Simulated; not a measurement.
# Al2LuGe2, r2SCAN: a self-consistent calculation at fixed positions

Program: an electronic-structure code (development build), plane waves with its own PAW datasets. The cell is strained, with displaced atoms. It was generated, and needn't be a real material.

## Input

Lengths are in Å, energies in eV and positions fractional. Keys for the starting density, mixing and convergence are left out.

```yaml
crystal:
  lattice:
    - [4.19611, 0.004905, 0.002216]
    - [-2.093807, 3.624894, -0.002239]
    - [0.003524, -0.002076, 6.667103]
  atoms:
    - { symbol: Al, position: [0.350344, 0.630482, 0.629414] }
    - { symbol: Al, position: [0.743344, 0.417404, 0.379809] }
    - { symbol: Lu, position: [0.988245, 0.005874, 0.015873] }
    - { symbol: Ge, position: [0.344779, 0.634515, 0.241384] }
    - { symbol: Ge, position: [0.632803, 0.321557, 0.747246] }
kpoints:
  mp_grid: { grid: [5, 5, 3], shift: [0.5, 0.0, 0.5] }
magnetization:
  spin_polarized: false
scf:
  occupations: { method: cold, width: 0.0179 }
  lower_state_search: "off"
hamiltonian:
  pseudopotentials: { kind: paw }
  xc: r2scan
basis:
  ecutwfc: 500
```

## Result

- Free energy: -24431.5371 eV per cell, -4886.3074 eV per atom (its zero depends on the PAW datasets)
- Energy extrapolated to zero smearing: -24431.5371 eV per cell
- Valence electrons: 59
- k-points at the start of the run: 38
- Spin: not polarised

Electrons near each atom are the smooth valence density's integral over a sphere (radii in Å: Al 1.40, Lu 1.40, Ge 1.40). The spheres may overlap, only waves up to 11 Å⁻¹ are summed, and the values aren't ionic charges.

| Atom | Electrons |
|---|---|
| Al 1 | 2.22 |
| Al 2 | 2.19 |
| Lu 3 | 22.84 |
| Ge 4 | 13.37 |
| Ge 5 | 13.33 |

Long-wave Fourier components of the smooth valence density, as its integral over the cell times exp(-iG·r), in electrons:

| h k l | d, Å | Re | Im |
|---|---|---|---|
| 0 0 1 | 6.667 | 20.0 | -2.18 |
| 1 0 0 | 3.636 | 5.03 | 0.63 |
| 1 -1 0 | 3.629 | 11.6 | 2.64 |
| 0 1 0 | 3.627 | 5.64 | -2.14 |
| 0 0 2 | 3.333 | -2.86 | -5.11 |
| 1 0 1 | 3.193 | 2.76 | -2.53 |
| 1 0 -1 | 3.191 | 32.6 | 3.81 |
| 1 -1 1 | 3.189 | 36.2 | -0.29 |
| 0 1 -1 | 3.187 | 2.01 | -0.77 |
| 1 -1 -1 | 3.186 | -0.81 | 5.59 |
| 0 1 1 | 3.185 | 34.0 | 0.41 |
| 1 0 2 | 2.458 | 24.7 | -0.36 |
| 1 0 -2 | 2.456 | 25.5 | 3.94 |
| 1 -1 2 | 2.456 | 20.9 | -1.36 |

This state isn't known to be the ground state.
